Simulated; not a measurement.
# TlCSe2, BLYP: a self-consistent calculation at fixed positions

Program: an electronic-structure code (development build), plane waves with its own PAW datasets. The cell is a known structure type with other elements put in, then strained and with its atoms displaced. It was generated, and needn't be a real material.

## Input

Lengths are in Å, energies in eV and positions fractional. Keys for the starting density, mixing and convergence are left out.

```yaml
crystal:
  lattice:
    - [1.896305, 3.344129, -0.079354]
    - [-1.960399, 3.381134, -0.044316]
    - [-0.040878, -2.368593, 7.084755]
  atoms:
    - { symbol: Tl, position: [0.51666, 0.429039, 0.528306] }
    - { symbol: C, position: [0.990578, 0.11179, 0.970529] }
    - { symbol: Se, position: [0.313565, 0.256579, 0.767114] }
    - { symbol: Se, position: [0.711217, 0.759742, 0.231691] }
kpoints:
  mp_grid: { grid: [6, 5, 3], shift: [0.0, 0.5, 0.0] }
magnetization:
  spin_polarized: false
scf:
  occupations: { method: fermi_dirac }
  lower_state_search: "off"
hamiltonian:
  pseudopotentials: { kind: paw }
  xc: blyp
basis:
  ecutwfc: 420
```

## Result

- Free energy: -22678.5897 eV per cell, -5669.6474 eV per atom (its zero depends on the PAW datasets)
- Energy extrapolated to zero smearing: -22678.5486 eV per cell
- Valence electrons: 49
- k-points at the start of the run: 46
- Spin: not polarised

Electrons near each atom are the smooth valence density's integral over a sphere (radii in Å: Tl 1.40, C 1.06, Se 1.40). The spheres may overlap, only waves up to 11 Å⁻¹ are summed, and the values aren't ionic charges.

| Atom | Electrons |
|---|---|
| Tl 1 | 11.34 |
| C 2 | 3.01 |
| Se 3 | 14.95 |
| Se 4 | 14.73 |

Long-wave Fourier components of the smooth valence density, as its integral over the cell times exp(-iG·r), in electrons:

| h k l | d, Å | Re | Im |
|---|---|---|---|
| 0 0 1 | 7.039 | -4.32 | 2.61 |
| 0 0 2 | 3.520 | -13.4 | -2.06 |
| 1 1 -1 | 3.338 | -0.43 | -6.10 |
| 0 1 0 | 3.330 | -4.80 | -4.79 |
| 1 0 0 | 3.259 | -12.3 | 1.44 |
| 0 1 -1 | 3.215 | -14.9 | 3.77 |
| 1 0 -1 | 3.195 | -12.4 | 2.03 |
| 1 1 0 | 3.169 | -12.5 | 3.82 |
| 1 1 -2 | 2.883 | 27.0 | -0.39 |
| 0 1 1 | 2.840 | 28.8 | -0.24 |
| 1 0 1 | 2.766 | 26.6 | -2.72 |
| 1 0 -2 | 2.652 | -2.02 | -2.22 |
| 0 1 -2 | 2.639 | -7.74 | -5.54 |
| 1 1 1 | 2.584 | -12.0 | -0.73 |

This state isn't known to be the ground state.
